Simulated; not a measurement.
# Se6TiAg, LDA with spin-orbit coupling: a self-consistent calculation at fixed positions

Program: an electronic-structure code (development build), plane waves with its own PAW datasets. The cell is a known structure type with other elements put in, at an estimated volume. It was generated, and needn't be a real material.

## Input

Lengths are in Å, energies in eV and positions fractional. Keys for the starting density, mixing and convergence are left out.

```yaml
crystal:
  lattice:
    - [6.333803, 0.0, 0.0]
    - [-3.019898, 5.56891, 0.0]
    - [-0.154393, -3.678798, 5.913305]
  atoms:
    - { symbol: Se, position: [0.5802, 0.4397, 0.7236] }
    - { symbol: Se, position: [0.4198, 0.5603, 0.2764] }
    - { symbol: Ti, position: [0.5, 0.0, 0.5] }
    - { symbol: Se, position: [0.2685, 0.8775, 0.7277] }
    - { symbol: Se, position: [0.7315, 0.1225, 0.2723] }
    - { symbol: Se, position: [0.8632, 0.1258, 0.7329] }
    - { symbol: Se, position: [0.1368, 0.8742, 0.2671] }
    - { symbol: Ag, position: [0.0, 0.0, 0.0] }
kpoints:
  mp_grid: { grid: [4, 4, 3], shift: [0.5, 0.0, 0.0] }
magnetization:
  noncollinear: true
  spin_orbit: true
scf:
  occupations: { method: fermi_dirac }
hamiltonian:
  pseudopotentials: { kind: paw_fr }
  xc: lda
basis:
  ecutwfc: 420
```

## Result

- Free energy: -42209.6656 eV per cell, -5276.2082 eV per atom (its zero depends on the PAW datasets)
- Energy extrapolated to zero smearing: -42209.5346 eV per cell
- Valence electrons: 127
- k-points at the start of the run: 24
- Spin: spinor wavefunctions, with every site's spin moment under 0.01 μB

Electrons near each atom are the smooth valence density's integral over a sphere (radii in Å: Se 1.40, Ti 1.40, Ag 1.40). The spheres may overlap, only waves up to 11 Å⁻¹ are summed, and the values aren't ionic charges.

| Atom | Electrons |
|---|---|
| Se 1 | 14.86 |
| Se 2 | 14.86 |
| Ti 3 | 11.93 |
| Se 4 | 14.84 |
| Se 5 | 14.84 |
| Se 6 | 14.86 |
| Se 7 | 14.86 |
| Ag 8 | 18.06 |

Long-wave Fourier components of the smooth valence density, as its integral over the cell times exp(-iG·r), in electrons:

| h k l | d, Å | Re | Im |
|---|---|---|---|
| 0 0 1 | 5.913 | -5.23 | 0.00 |
| 0 1 -1 | 5.304 | -4.84 | 0.00 |
| 1 0 0 | 5.304 | -3.02 | 0.00 |
| 1 -1 0 | 5.220 | 0.31 | 0.00 |
| 0 1 0 | 4.729 | 38.5 | 0.00 |
| 1 0 -1 | 4.728 | 34.3 | 0.00 |
| 1 -1 1 | 4.616 | 35.9 | 0.00 |
| 0 1 -2 | 3.460 | 12.1 | 0.00 |
| 1 0 1 | 3.459 | 18.2 | 0.00 |
| 1 -1 -1 | 3.457 | 12.8 | 0.00 |
| 1 1 -1 | 3.240 | -6.09 | 0.00 |
| 1 -2 1 | 3.166 | -10.5 | 0.00 |
| 2 -1 0 | 3.166 | -13.5 | 0.00 |
| 0 1 1 | 3.000 | 13.1 | 0.00 |

This state isn't known to be the ground state.
